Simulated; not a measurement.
# CsIHSn, PBE: a self-consistent calculation at fixed positions

Program: an electronic-structure code (development build), plane waves with its own PAW datasets. The cell is a known structure type with other elements put in, then strained and with its atoms displaced. It was generated, and needn't be a real material.

## Input

Lengths are in Å, energies in eV and positions fractional. Keys for the starting density, mixing and convergence are left out.

```yaml
crystal:
  lattice:
    - [5.049698, -0.019237, -0.010502]
    - [-2.541509, 4.355582, -0.008892]
    - [-0.012204, -0.018978, 6.000732]
  atoms:
    - { symbol: Cs, position: [0.975169, 0.975476, 0.021993] }
    - { symbol: I, position: [0.639248, 0.301725, 0.536531] }
    - { symbol: H, position: [0.646281, 0.380799, 0.832838] }
    - { symbol: Sn, position: [0.280361, 0.637766, 0.458087] }
kpoints:
  mp_grid: { grid: [4, 4, 3], shift: [0.0, 0.0, 0.0] }
magnetization:
  spin_polarized: false
scf:
  occupations: { method: fermi_dirac }
  lower_state_search: "off"
hamiltonian:
  pseudopotentials: { kind: paw }
  xc: pbe
basis:
  ecutwfc: 420
```

## Result

- Free energy: -19221.8603 eV per cell, -4805.4651 eV per atom (its zero depends on the PAW datasets)
- Energy extrapolated to zero smearing: -19221.8116 eV per cell
- Valence electrons: 41
- k-points at the start of the run: 26
- Spin: not polarised

Electrons near each atom are the smooth valence density's integral over a sphere (radii in Å: Cs 1.40, I 1.40, H 0.66, Sn 1.40). The spheres may overlap, only waves up to 11 Å⁻¹ are summed, and the values aren't ionic charges.

| Atom | Electrons |
|---|---|
| Cs 1 | 6.69 |
| I 2 | 15.14 |
| H 3 | 0.64 |
| Sn 4 | 12.23 |

Long-wave Fourier components of the smooth valence density, as its integral over the cell times exp(-iG·r), in electrons:

| h k l | d, Å | Re | Im |
|---|---|---|---|
| 0 0 1 | 6.001 | -18.7 | 0.07 |
| 1 -1 0 | 4.381 | -8.36 | -3.58 |
| 1 0 0 | 4.352 | -5.77 | 0.97 |
| 0 1 0 | 4.346 | -6.59 | -3.97 |
| 1 -1 -1 | 3.539 | 10.6 | 2.53 |
| 1 -1 1 | 3.538 | 20.0 | 1.68 |
| 1 0 -1 | 3.534 | 17.2 | 3.31 |
| 0 1 -1 | 3.530 | 8.10 | 4.35 |
| 1 0 1 | 3.511 | 7.61 | -0.94 |
| 0 1 1 | 3.509 | 17.6 | 3.76 |
| 0 0 2 | 3.000 | 18.4 | -0.71 |
| 2 -1 0 | 2.525 | 17.0 | 5.08 |
| 1 -2 0 | 2.521 | 17.6 | -2.01 |
| 1 1 0 | 2.505 | 16.3 | 6.93 |

This state isn't known to be the ground state.
